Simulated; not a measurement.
# Si4O8, PBE: a self-consistent calculation at fixed positions

Program: an electronic-structure code (development build), plane waves with its own PAW datasets. The cell is a slab in vacuum. It was generated, and needn't be a real material.

## Input

Lengths are in Å, energies in eV and positions fractional. Keys for the starting density, mixing and convergence are left out.

```yaml
crystal:
  lattice:
    - [4.888102, 0.0, 0.0]
    - [-0.054847, 4.728038, 0.0]
    - [0.0, 0.0, 19.60632354]
  atoms:
    - { symbol: Si, position: [0.346979, 0.364302, 0.46049278] }
    - { symbol: Si, position: [0.167743, 0.879622, 0.52814859] }
    - { symbol: Si, position: [0.68434, 0.700829, 0.60914694] }
    - { symbol: Si, position: [0.871875, 0.138531, 0.37549598] }
    - { symbol: O, position: [0.241933, 0.213387, 0.52293318] }
    - { symbol: O, position: [0.33212, 0.738409, 0.61146884] }
    - { symbol: O, position: [0.770721, 0.838476, 0.37428667] }
    - { symbol: O, position: [0.641608, 0.283591, 0.44091798] }
    - { symbol: O, position: [0.757589, 0.403975, 0.62762542] }
    - { symbol: O, position: [0.85216, 0.780695, 0.54813702] }
    - { symbol: O, position: [0.275222, 0.680447, 0.45841791] }
    - { symbol: O, position: [0.179369, 0.237006, 0.37237458] }
kpoints:
  mp_grid: { grid: [4, 4, 1], shift: [0.5, 0.0, 0.0] }
magnetization:
  spin_polarized: false
scf:
  occupations: { method: fermi_dirac }
hamiltonian:
  pseudopotentials: { kind: paw }
  xc: pbe
basis:
  ecutwfc: 420
```

## Result

- Free energy: -7084.6066 eV per cell, -590.3839 eV per atom (its zero depends on the PAW datasets)
- Energy extrapolated to zero smearing: -7084.6065 eV per cell
- Valence electrons: 64
- k-points at the start of the run: 8
- Spin: not polarised

Electrons near each atom are the smooth valence density's integral over a sphere (radii in Å: Si 1.40, O 0.95). The spheres may overlap, only waves up to 11 Å⁻¹ are summed, and the values aren't ionic charges.

| Atom | Electrons |
|---|---|
| Si 1 | 7.68 |
| Si 2 | 5.73 |
| Si 3 | 6.88 |
| Si 4 | 6.16 |
| O 5 | 6.04 |
| O 6 | 5.67 |
| O 7 | 5.76 |
| O 8 | 5.90 |
| O 9 | 5.78 |
| O 10 | 6.03 |
| O 11 | 5.93 |
| O 12 | 5.78 |

Long-wave Fourier components of the smooth valence density, as its integral over the cell times exp(-iG·r), in electrons:

| h k l | d, Å | Re | Im |
|---|---|---|---|
| 0 0 1 | 19.606 | -53.2 | -1.98 |
| 0 0 2 | 9.803 | 27.2 | 2.53 |
| 0 0 3 | 6.535 | -0.72 | -1.45 |
| 0 0 4 | 4.902 | -13.5 | -0.14 |
| 1 0 0 | 4.888 | 0.24 | -1.06 |
| 1 0 1 | 4.743 | -0.97 | 0.40 |
| 1 0 -1 | 4.743 | 1.42 | 4.92 |
| 0 1 0 | 4.728 | -2.11 | 1.46 |
| 0 1 1 | 4.596 | -4.10 | -6.70 |
| 0 1 -1 | 4.596 | 7.48 | 3.89 |
| 1 0 2 | 4.374 | 0.40 | -4.33 |
| 1 0 -2 | 4.374 | -2.63 | -8.13 |
| 0 1 2 | 4.259 | 8.58 | 7.26 |
| 0 1 -2 | 4.259 | -9.89 | -5.19 |

This state isn't known to be the ground state.
